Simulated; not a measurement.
# Cu4Re8, r2SCAN: a self-consistent calculation at fixed positions

Program: an electronic-structure code (development build), plane waves with its own PAW datasets. The cell is a known structure type with other elements put in, then strained and with its atoms displaced. It was generated, and needn't be a real material.

## Input

Lengths are in Å, energies in eV and positions fractional. Keys for the starting density, mixing and convergence are left out.

```yaml
crystal:
  lattice:
    - [-2.676905, 4.545784, 0.039513]
    - [2.509283, -0.017585, 8.966176]
    - [2.510824, 4.448972, -0.009115]
  atoms:
    - { symbol: Cu, position: [0.499749, 0.993511, 0.757589] }
    - { symbol: Cu, position: [0.758908, 0.499325, 0.4828] }
    - { symbol: Cu, position: [0.505475, 0.002083, 0.234803] }
    - { symbol: Cu, position: [0.247961, 0.493614, 0.508534] }
    - { symbol: Re, position: [0.044392, 0.082718, 0.205087] }
    - { symbol: Re, position: [0.206307, 0.411376, 0.029462] }
    - { symbol: Re, position: [0.947221, 0.912862, 0.784588] }
    - { symbol: Re, position: [0.80054, 0.585554, 0.96098] }
    - { symbol: Re, position: [0.47088, 0.258013, 0.445444] }
    - { symbol: Re, position: [0.779867, 0.239808, 0.796396] }
    - { symbol: Re, position: [0.536303, 0.747598, 0.528275] }
    - { symbol: Re, position: [0.211212, 0.750278, 0.208034] }
kpoints:
  mp_grid: { grid: [4, 2, 4], shift: [0.0, 0.5, 0.0] }
magnetization:
  spin_polarized: false
scf:
  occupations: { method: fermi_dirac, width: 0.0349 }
  lower_state_search: "off"
hamiltonian:
  pseudopotentials: { kind: paw }
  xc: r2scan
basis:
  ecutwfc: 500
```

## Result

- Free energy: -113557.5732 eV per cell, -9463.1311 eV per atom (its zero depends on the PAW datasets)
- Energy extrapolated to zero smearing: -113557.5507 eV per cell
- Valence electrons: 196
- k-points at the start of the run: 16
- Spin: not polarised

Electrons near each atom are the smooth valence density's integral over a sphere (radii in Å: Cu 1.40, Re 1.40). The spheres may overlap, only waves up to 11 Å⁻¹ are summed, and the values aren't ionic charges.

| Atom | Electrons |
|---|---|
| Cu 1 | 18.91 |
| Cu 2 | 18.91 |
| Cu 3 | 18.93 |
| Cu 4 | 18.92 |
| Re 5 | 13.13 |
| Re 6 | 13.15 |
| Re 7 | 13.14 |
| Re 8 | 13.14 |
| Re 9 | 13.15 |
| Re 10 | 13.15 |
| Re 11 | 13.14 |
| Re 12 | 13.14 |

Long-wave Fourier components of the smooth valence density, as its integral over the cell times exp(-iG·r), in electrons:

| h k l | d, Å | Re | Im |
|---|---|---|---|
| 0 1 0 | 8.989 | 0.20 | -0.16 |
| 1 0 1 | 4.495 | 0.59 | 0.87 |
| 0 2 0 | 4.495 | 42.9 | 2.30 |
| 1 0 0 | 4.445 | -21.4 | 1.58 |
| 1 -1 0 | 4.404 | -22.9 | 1.17 |
| 0 0 1 | 4.306 | -18.8 | -1.86 |
| 0 1 1 | 4.280 | 23.8 | 0.62 |
| 1 1 1 | 4.030 | -7.71 | -0.33 |
| 1 -1 1 | 4.010 | -6.17 | -0.12 |
| 1 1 0 | 3.666 | -18.8 | 2.08 |
| 1 -2 0 | 3.598 | -17.8 | 2.36 |
| 0 1 -1 | 3.579 | 21.0 | -1.56 |
| 0 2 1 | 3.536 | -17.5 | -1.74 |
| 1 2 1 | 3.188 | 0.54 | -0.08 |

This state isn't known to be the ground state.
